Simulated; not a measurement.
# Tl4Zr2, PBE: a self-consistent calculation at fixed positions

Program: an electronic-structure code (development build), plane waves with its own PAW datasets. The cell is a known structure type with other elements put in, then strained and with its atoms displaced. It was generated, and needn't be a real material.

## Input

Lengths are in Å, energies in eV and positions fractional. Keys for the starting density, mixing and convergence are left out.

```yaml
crystal:
  lattice:
    - [1.802665, 3.13471, 0.017211]
    - [-1.816756, 3.142846, -0.020057]
    - [0.138391, -2.098414, 12.892275]
  atoms:
    - { symbol: Tl, position: [0.236649, 0.316556, 0.872751] }
    - { symbol: Tl, position: [0.781717, 0.643756, 0.121153] }
    - { symbol: Tl, position: [0.14507, 0.086685, 0.371026] }
    - { symbol: Tl, position: [0.886322, 0.88555, 0.61966] }
    - { symbol: Zr, position: [0.458899, 0.391571, 0.25842] }
    - { symbol: Zr, position: [0.597709, 0.564008, 0.747871] }
kpoints:
  mp_grid: { grid: [6, 6, 2], shift: [0.5, 0.5, 0.0] }
magnetization:
  spin_polarized: false
scf:
  occupations: { method: fermi_dirac }
  lower_state_search: "off"
hamiltonian:
  pseudopotentials: { kind: paw }
  xc: pbe
basis:
  ecutwfc: 420
```

## Result

- Free energy: -54137.0523 eV per cell, -9022.8421 eV per atom (its zero depends on the PAW datasets)
- Energy extrapolated to zero smearing: -54136.9687 eV per cell
- Valence electrons: 76
- k-points at the start of the run: 36
- Spin: not polarised

Electrons near each atom are the smooth valence density's integral over a sphere (radii in Å: Tl 1.40, Zr 1.40). The spheres may overlap, only waves up to 11 Å⁻¹ are summed, and the values aren't ionic charges.

| Atom | Electrons |
|---|---|
| Tl 1 | 11.57 |
| Tl 2 | 11.46 |
| Tl 3 | 11.68 |
| Tl 4 | 11.53 |
| Zr 5 | 10.57 |
| Zr 6 | 10.52 |

Long-wave Fourier components of the smooth valence density, as its integral over the cell times exp(-iG·r), in electrons:

| h k l | d, Å | Re | Im |
|---|---|---|---|
| 0 0 1 | 12.889 | -0.74 | -0.17 |
| 0 0 2 | 6.445 | -19.7 | 0.82 |
| 0 0 3 | 4.296 | 1.65 | 0.30 |
| 0 0 4 | 3.222 | -16.7 | -3.89 |
| 1 1 -1 | 3.129 | -7.29 | -0.42 |
| 0 1 0 | 3.126 | -6.42 | -1.40 |
| 1 0 0 | 3.123 | 0.74 | 0.94 |
| 0 1 -1 | 3.110 | -9.33 | -0.51 |
| 1 1 0 | 3.098 | -4.32 | -1.17 |
| 1 0 -1 | 3.080 | -2.53 | -0.29 |
| 1 0 1 | 2.992 | -7.21 | 1.45 |
| 1 1 -2 | 2.986 | -14.2 | 1.08 |
| 0 1 1 | 2.971 | -15.8 | -1.75 |
| 0 1 -2 | 2.929 | -9.95 | 0.49 |

This state isn't known to be the ground state.
